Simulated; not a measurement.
# Cu5Sr, r2SCANh: a self-consistent calculation at fixed positions

Program: an electronic-structure code (development build), plane waves with its own PAW datasets. The cell is a known structure type with other elements put in, then strained and with its atoms displaced. It was generated, and needn't be a real material.

## Input

Lengths are in Å, energies in eV and positions fractional. Keys for the starting density, mixing and convergence are left out.

```yaml
crystal:
  lattice:
    - [5.12282, 0.063017, 0.028384]
    - [-2.506836, 4.494976, -0.007884]
    - [0.02329, 0.005976, 4.260565]
  atoms:
    - { symbol: Cu, position: [0.486175, 0.030306, 0.517344] }
    - { symbol: Cu, position: [0.477418, 0.476211, 0.522564] }
    - { symbol: Cu, position: [0.006945, 0.518538, 0.495632] }
    - { symbol: Sr, position: [0.026017, 0.012842, 0.000308] }
    - { symbol: Cu, position: [0.318879, 0.695497, 0.986767] }
    - { symbol: Cu, position: [0.685856, 0.346703, 0.963548] }
kpoints:
  mp_grid: { grid: [3, 2, 3], shift: [0, 0, 0] }
magnetization:
  spin_polarized: false
scf:
  occupations: { method: fermi_dirac }
hamiltonian:
  pseudopotentials: { kind: paw }
  xc: r2scanh
basis:
  ecutwfc: 500
```

## Result

The hybrid ran on the mesh above. Its free energy and density were then corrected to a 4×4×4 mesh, by adding the change that an r2SCAN run showed between the two meshes.

- Free energy: -36706.2521 eV per cell, -6117.7087 eV per atom (its zero depends on the PAW datasets)
- Valence electrons: 105
- k-points at the start of the run: 10
- Spin: not polarised

Electrons near each atom are the smooth valence density's integral over a sphere (radii in Å: Cu 1.40, Sr 1.40). The spheres may overlap, only waves up to 11 Å⁻¹ are summed, and the values aren't ionic charges.

| Atom | Electrons |
|---|---|
| Cu 1 | 18.62 |
| Cu 2 | 18.60 |
| Cu 3 | 18.63 |
| Sr 4 | 8.12 |
| Cu 5 | 18.56 |
| Cu 6 | 18.60 |

Long-wave Fourier components of the smooth valence density, as the integral over the cell of the density times exp(-iG·r), in electrons:

| h k l | d, Å | Re | Im |
|---|---|---|---|
| 0 1 0 | 4.526 | -25.3 | -2.25 |
| 1 0 0 | 4.505 | -23.5 | -5.49 |
| 1 -1 0 | 4.412 | -30.2 | -8.95 |
| 0 0 1 | 4.260 | -10.3 | 8.82 |
| 1 0 1 | 3.112 | 5.76 | -2.84 |
| 0 1 1 | 3.106 | 8.65 | 2.52 |
| 0 1 -1 | 3.098 | 4.08 | 7.37 |
| 1 0 -1 | 3.079 | 8.82 | 9.04 |
| 1 -1 1 | 3.077 | 3.21 | 1.23 |
| 1 -1 -1 | 3.052 | -1.65 | 4.67 |
| 1 1 0 | 2.628 | 16.7 | 2.59 |
| 1 -2 0 | 2.572 | 17.3 | 5.14 |
| 2 -1 0 | 2.561 | 15.3 | 4.39 |
| 0 2 0 | 2.263 | 24.6 | -0.52 |

This state isn't known to be the ground state.
